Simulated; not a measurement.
# NSm, r2SCAN with spin-orbit coupling: a self-consistent calculation at fixed positions

Program: an electronic-structure code (development build), plane waves with its own PAW datasets. The cell is strained, with displaced atoms. It was generated, and needn't be a real material.

## Input

Lengths are in Å, energies in eV and positions fractional. Keys for the starting density, mixing and convergence are left out.

```yaml
crystal:
  lattice:
    - [0.019232, 2.560814, 2.576777]
    - [2.504718, -0.042451, 2.63846]
    - [2.395205, 2.512984, 0.067062]
  atoms:
    - { symbol: "N", position: [0.003878, 0.985219, 0.008823] }
    - { symbol: Sm, position: [0.507343, 0.466336, 0.526222], spin: 5, spin_axis: [0.00529, 0.7049, 0.70929] }
kpoints:
  mp_grid: { grid: [6, 6, 6], shift: [0.0, 0.0, 0.0] }
magnetization:
  noncollinear: true
  spin_orbit: true
scf:
  occupations: { method: methfessel_paxton, width: 0.0475 }
hamiltonian:
  pseudopotentials: { kind: paw_fr }
  xc: r2scan
basis:
  ecutwfc: 500
```

## Result

- Free energy: -8628.3974 eV per cell, -4314.1987 eV per atom (its zero depends on the PAW datasets)
- Energy extrapolated to zero smearing: -8628.3975 eV per cell
- Valence electrons: 21
- k-points at the start of the run: 216
- Spin: spinor wavefunctions
- Total spin moment of the cell: about (0.0, 3.5, 3.5) μB

Electrons near each atom are the smooth valence density's integral over a sphere (radii in Å: N 1.02, Sm 1.40). The spheres may overlap, only waves up to 11 Å⁻¹ are summed, and the values aren't ionic charges. The spin moments are the program's own, under a smooth weight round each atom that overlaps its neighbours', so an atom can show some of a neighbour's spin and they needn't add up to the total.

| Atom | Electrons | Spin moment (x, y, z), μB |
|---|---|---|
| N 1 | 4.82 | 0.00, -0.09, -0.09 |
| Sm 2 | 13.74 | 0.03, 3.42, 3.44 |

Long-wave Fourier components of the smooth valence density, as the integral over the cell of the density times exp(-iG·r), in electrons:

| h k l | d, Å | Re | Im |
|---|---|---|---|
| 0 1 0 | 2.996 | -4.93 | -1.49 |
| 1 1 1 | 2.927 | -4.98 | 0.04 |
| 1 0 0 | 2.898 | -4.92 | 0.30 |
| 0 0 1 | 2.824 | -4.70 | 1.16 |
| 1 1 0 | 2.571 | 10.3 | 1.41 |
| 1 0 1 | 2.557 | 10.2 | -1.76 |
| 0 1 1 | 2.437 | 9.68 | 0.42 |
| 2 1 1 | 1.816 | 5.82 | -0.21 |
| 1 2 1 | 1.816 | 5.73 | 1.06 |
| 0 1 -1 | 1.810 | 5.46 | 1.76 |
| 1 -1 0 | 1.797 | 5.55 | -1.23 |
| 1 1 2 | 1.733 | 5.17 | -0.68 |
| 1 0 -1 | 1.725 | 5.14 | 0.49 |
| 1 2 0 | 1.569 | -1.69 | -0.92 |

This state isn't known to be the ground state. An open f shell has many self-consistent states, and a run often ends in a higher one.
